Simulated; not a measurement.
# Br4In2, ωPBEh: a self-consistent calculation at fixed positions

Program: an electronic-structure code (development build), plane waves with its own PAW datasets. The cell is a known structure type with other elements put in, at an estimated volume. It was generated, and needn't be a real material.

## Input

Lengths are in Å, energies in eV and positions fractional. Keys for the starting density, mixing and convergence are left out.

```yaml
crystal:
  lattice:
    - [2.014393, 3.48903, 0.0]
    - [-2.014393, 3.48903, 0.0]
    - [0.0, 0.0, 12.699018]
  atoms:
    - { symbol: Br, position: [0.3333, 0.3334, 0.0] }
    - { symbol: Br, position: [0.6666, 0.6667, 0.5] }
    - { symbol: In, position: [0.3333, 0.3334, 0.375] }
    - { symbol: In, position: [0.6666, 0.6667, 0.875] }
    - { symbol: Br, position: [0.0, 0.0, 0.25] }
    - { symbol: Br, position: [0.0, 0.0, 0.75] }
kpoints:
  mp_grid: { grid: [3, 3, 1], shift: [0, 0, 0] }
magnetization:
  spin_polarized: false
scf:
  occupations: { method: fermi_dirac }
hamiltonian:
  pseudopotentials: { kind: paw }
  xc: wpbeh
basis:
  ecutwfc: 420
```

## Result

The hybrid ran on the mesh above. Its free energy and density were then corrected to a 5×5×2 mesh, by adding the change that a PBE run showed between the two meshes.

- Free energy: -22339.1397 eV per cell, -3723.1900 eV per atom (its zero depends on the PAW datasets)
- Valence electrons: 54
- k-points at the start of the run: 4
- Spin: not polarised

Electrons near each atom are the smooth valence density's integral over a sphere (radii in Å: Br 1.40, In 1.40). The spheres may overlap, only waves up to 11 Å⁻¹ are summed, and the values aren't ionic charges.

| Atom | Electrons |
|---|---|
| Br 1 | 6.08 |
| Br 2 | 6.08 |
| In 3 | 11.34 |
| In 4 | 11.34 |
| Br 5 | 6.08 |
| Br 6 | 6.08 |

Long-wave Fourier components of the smooth valence density, as the integral over the cell of the density times exp(-iG·r), in electrons:

| h k l | d, Å | Re | Im |
|---|---|---|---|
| 0 0 2 | 6.349 | 0.00 | 22.2 |
| 0 1 0 | 3.489 | -4.81 | 0.00 |
| 1 0 0 | 3.489 | -4.81 | 0.00 |
| 1 1 0 | 3.489 | -4.81 | 0.00 |
| 0 1 1 | 3.364 | -10.0 | 4.12 |
| 0 1 -1 | 3.364 | 10.1 | 4.11 |
| 1 0 1 | 3.364 | -10.1 | 4.11 |
| 1 0 -1 | 3.364 | 10.0 | 4.12 |
| 1 1 1 | 3.364 | 10.1 | -4.11 |
| 1 1 -1 | 3.364 | -10.1 | -4.11 |
| 0 0 4 | 3.175 | -3.28 | 0.00 |
| 0 1 2 | 3.058 | -8.86 | -7.64 |
| 0 1 -2 | 3.058 | -8.84 | 7.64 |
| 1 0 2 | 3.058 | -8.84 | -7.64 |

This state isn't known to be the ground state.
